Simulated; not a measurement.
# Ag4As6Cl2, a composed functional: a self-consistent calculation at fixed positions

Program: an electronic-structure code (development build), plane waves with its own PAW datasets. The cell is a known structure type with other elements put in, at an estimated volume, with no exact symmetry. It was generated, and needn't be a real material.

## Input

Lengths are in Å, energies in eV and positions fractional. Keys for the starting density, mixing and convergence are left out.

```yaml
crystal:
  lattice:
    - [4.00733856, 4.57006921, -0.04292013]
    - [3.9890208, -4.55393637, -0.0440781]
    - [1.59254683, 0.00208312, -7.6553394]
  atoms:
    - { symbol: Ag, position: [0.152059, 0.854206, 0.988918] }
    - { symbol: Ag, position: [0.837898, 0.159957, 0.49105] }
    - { symbol: Ag, position: [0.64925, 0.363705, 0.912347] }
    - { symbol: Ag, position: [0.351198, 0.638768, 0.422022] }
    - { symbol: As, position: [0.15473, 0.072338, 0.681778] }
    - { symbol: As, position: [0.083943, 0.164142, 0.190223] }
    - { symbol: As, position: [0.022951, 0.437656, 0.967858] }
    - { symbol: As, position: [0.45006, 0.047254, 0.466238] }
    - { symbol: As, position: [0.40873, 0.321454, 0.235725] }
    - { symbol: As, position: [0.328902, 0.422775, 0.741655] }
    - { symbol: Cl, position: [0.633979, 0.883069, 0.956246] }
    - { symbol: Cl, position: [0.8839, 0.611678, 0.460506] }
kpoints:
  mp_grid: { grid: [3, 3, 3], shift: [0.0, 0.0, 0.5] }
magnetization:
  spin_polarized: false
scf:
  occupations: { method: methfessel_paxton, width: 0.1194 }
  lower_state_search: "off"
hamiltonian:
  pseudopotentials: { kind: paw }
  xc: { exchange: { pbe: 0.5, rpbe: 0.5 }, correlation: pbe }
basis:
  ecutwfc: 420
```

## Result

- Free energy: -61694.0859 eV per cell, -5141.1738 eV per atom (its zero depends on the PAW datasets)
- Energy extrapolated to zero smearing: -61694.0845 eV per cell
- Valence electrons: 180
- k-points at the start of the run: 14
- Spin: not polarised

Electrons near each atom are the smooth valence density's integral over a sphere (radii in Å: Ag 1.40, As 1.40, Cl 1.28). The spheres may overlap, only waves up to 11 Å⁻¹ are summed, and the values aren't ionic charges.

| Atom | Electrons |
|---|---|
| Ag 1 | 18.02 |
| Ag 2 | 18.10 |
| Ag 3 | 18.10 |
| Ag 4 | 18.03 |
| As 5 | 14.17 |
| As 6 | 14.35 |
| As 7 | 14.32 |
| As 8 | 14.37 |
| As 9 | 14.34 |
| As 10 | 14.14 |
| Cl 11 | 6.14 |
| Cl 12 | 6.15 |

Long-wave Fourier components of the smooth valence density, as its integral over the cell times exp(-iG·r), in electrons:

| h k l | d, Å | Re | Im |
|---|---|---|---|
| 0 0 1 | 7.638 | -0.72 | 0.95 |
| 1 0 0 | 5.945 | 1.05 | -33.4 |
| 0 1 0 | 5.922 | -1.03 | -37.0 |
| 1 0 1 | 5.112 | 14.2 | 3.74 |
| 0 1 1 | 5.099 | -16.2 | -2.93 |
| 1 -1 0 | 4.562 | 2.27 | -1.34 |
| 1 0 -1 | 4.360 | 21.3 | -3.41 |
| 0 1 -1 | 4.350 | -15.8 | 6.06 |
| 1 -1 -1 | 3.917 | -6.47 | -26.8 |
| 1 -1 1 | 3.916 | 11.4 | -27.6 |
| 1 1 0 | 3.905 | 26.8 | -3.25 |
| 1 1 1 | 3.825 | 0.13 | 0.30 |
| 0 0 2 | 3.819 | 34.2 | 22.9 |
| 1 0 2 | 3.481 | -3.14 | 4.21 |

This state isn't known to be the ground state.
